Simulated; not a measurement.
# Tl2Se4Al2, r2SCAN: a self-consistent calculation at fixed positions

Program: an electronic-structure code (development build), plane waves with its own PAW datasets. The cell is a known structure type with other elements put in, at an estimated volume, with no exact symmetry. It was generated, and needn't be a real material.

## Input

Lengths are in Å, energies in eV and positions fractional. Keys for the starting density, mixing and convergence are left out.

```yaml
crystal:
  lattice:
    - [-0.11840449, 0.07295724, 6.30270726]
    - [3.78401633, -4.03646302, 3.02835256]
    - [3.90047063, 4.03451284, -3.18056562]
  atoms:
    - { symbol: Tl, position: [0.239288, 0.00612, 0.987336] }
    - { symbol: Tl, position: [0.753705, 0.995003, 0.990018] }
    - { symbol: Se, position: [0.668147, 0.492743, 0.837821] }
    - { symbol: Se, position: [0.164581, 0.164723, 0.509481] }
    - { symbol: Se, position: [0.335721, 0.496873, 0.150722] }
    - { symbol: Se, position: [0.832717, 0.840294, 0.501644] }
    - { symbol: Al, position: [0.747791, 0.497372, 0.500527] }
    - { symbol: Al, position: [0.260181, 0.497854, 0.515434] }
kpoints:
  mp_grid: { grid: [4, 3, 3], shift: [0.0, 0.0, 0.0] }
magnetization:
  spin_polarized: false
scf:
  occupations: { method: tetrahedron }
  lower_state_search: "off"
hamiltonian:
  pseudopotentials: { kind: paw }
  xc: r2scan
basis:
  ecutwfc: 500
```

## Result

- Free energy: -45917.0687 eV per cell, -5739.6336 eV per atom (its zero depends on the PAW datasets)
- Valence electrons: 96
- k-points at the start of the run: 19
- Spin: not polarised

Electrons near each atom are the smooth valence density's integral over a sphere (radii in Å: Tl 1.40, Se 1.40, Al 1.40). The spheres may overlap, only waves up to 11 Å⁻¹ are summed, and the values aren't ionic charges.

| Atom | Electrons |
|---|---|
| Tl 1 | 11.20 |
| Tl 2 | 11.20 |
| Se 3 | 15.15 |
| Se 4 | 15.12 |
| Se 5 | 15.07 |
| Se 6 | 15.09 |
| Al 7 | 2.11 |
| Al 8 | 2.09 |

Long-wave Fourier components of the smooth valence density, as the integral over the cell of the density times exp(-iG·r), in electrons:

| h k l | d, Å | Re | Im |
|---|---|---|---|
| 0 0 1 | 5.587 | 4.86 | 3.19 |
| 0 1 0 | 5.587 | 4.04 | -1.28 |
| 1 0 0 | 5.038 | 0.82 | 0.30 |
| 1 0 -1 | 4.965 | -1.60 | -1.28 |
| 1 1 -1 | 4.927 | 0.64 | 0.54 |
| 1 1 0 | 4.780 | 1.46 | 0.39 |
| 0 1 -1 | 4.071 | -8.40 | -1.39 |
| 0 1 1 | 3.840 | -6.94 | 0.80 |
| 1 -1 0 | 3.176 | 35.1 | 0.05 |
| 2 1 -1 | 3.149 | 29.5 | 0.62 |
| 1 0 1 | 3.127 | -32.4 | -0.19 |
| 1 1 -2 | 3.120 | -32.0 | 0.54 |
| 1 -1 -1 | 3.100 | -31.4 | -0.57 |
| 1 0 -2 | 3.074 | 34.5 | -0.95 |

This state isn't known to be the ground state.
